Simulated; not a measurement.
# Rh3Cd3As3, PBE: a self-consistent calculation at fixed positions

Program: an electronic-structure code (development build), plane waves with its own PAW datasets. The cell is a known structure type with other elements put in, then strained and with its atoms displaced. It was generated, and needn't be a real material.

## Input

Lengths are in Å, energies in eV and positions fractional. Keys for the starting density, mixing and convergence are left out.

```yaml
crystal:
  lattice:
    - [7.188008, 0.102719, 0.184167]
    - [-3.505047, 6.04151, -0.076529]
    - [0.107257, 0.01046, 3.904326]
  atoms:
    - { symbol: Rh, position: [0.267664, 0.995187, 0.012251] }
    - { symbol: Rh, position: [0.728745, 0.742515, 0.99452] }
    - { symbol: Rh, position: [0.98426, 0.256812, 0.968707] }
    - { symbol: Cd, position: [0.58958, 0.004607, 0.479103] }
    - { symbol: Cd, position: [0.416965, 0.410567, 0.512661] }
    - { symbol: Cd, position: [0.007295, 0.591674, 0.506624] }
    - { symbol: As, position: [0.002198, 0.996818, 0.506173] }
    - { symbol: As, position: [0.330718, 0.654626, 0.997149] }
    - { symbol: As, position: [0.671832, 0.329522, 0.012421] }
kpoints:
  mp_grid: { grid: [3, 3, 5], shift: [0.0, 0.0, 0.5] }
magnetization:
  spin_polarized: false
scf:
  occupations: { method: fermi_dirac }
  lower_state_search: "off"
hamiltonian:
  pseudopotentials: { kind: paw }
  xc: pbe
basis:
  ecutwfc: 420
```

## Result

- Free energy: -58540.7937 eV per cell, -6504.5326 eV per atom (its zero depends on the PAW datasets)
- Energy extrapolated to zero smearing: -58540.6831 eV per cell
- Valence electrons: 156
- k-points at the start of the run: 23
- Spin: not polarised

Electrons near each atom are the smooth valence density's integral over a sphere (radii in Å: Rh 1.40, Cd 1.40, As 1.40). The spheres may overlap, only waves up to 11 Å⁻¹ are summed, and the values aren't ionic charges.

| Atom | Electrons |
|---|---|
| Rh 1 | 16.08 |
| Rh 2 | 16.08 |
| Rh 3 | 16.14 |
| Cd 4 | 18.69 |
| Cd 5 | 18.68 |
| Cd 6 | 18.67 |
| As 7 | 14.00 |
| As 8 | 14.06 |
| As 9 | 14.08 |

Long-wave Fourier components of the smooth valence density, as its integral over the cell times exp(-iG·r), in electrons:

| h k l | d, Å | Re | Im |
|---|---|---|---|
| 1 0 0 | 6.263 | -0.90 | 1.19 |
| 1 -1 0 | 6.108 | -2.17 | 0.97 |
| 0 1 0 | 6.091 | 0.86 | -0.28 |
| 0 0 1 | 3.900 | 3.31 | 1.57 |
| 2 -1 0 | 3.589 | -3.80 | -2.24 |
| 1 1 0 | 3.579 | 3.43 | 4.60 |
| 1 -2 0 | 3.492 | 0.90 | -0.42 |
| 1 0 1 | 3.385 | -1.28 | 5.81 |
| 1 -1 1 | 3.353 | -5.39 | 5.66 |
| 0 1 1 | 3.291 | -0.12 | -3.59 |
| 0 1 -1 | 3.279 | -2.56 | 3.68 |
| 1 0 -1 | 3.241 | -3.24 | -2.66 |
| 1 -1 -1 | 3.225 | 0.04 | -0.82 |
| 2 0 0 | 3.132 | 15.1 | -0.21 |

This state isn't known to be the ground state.
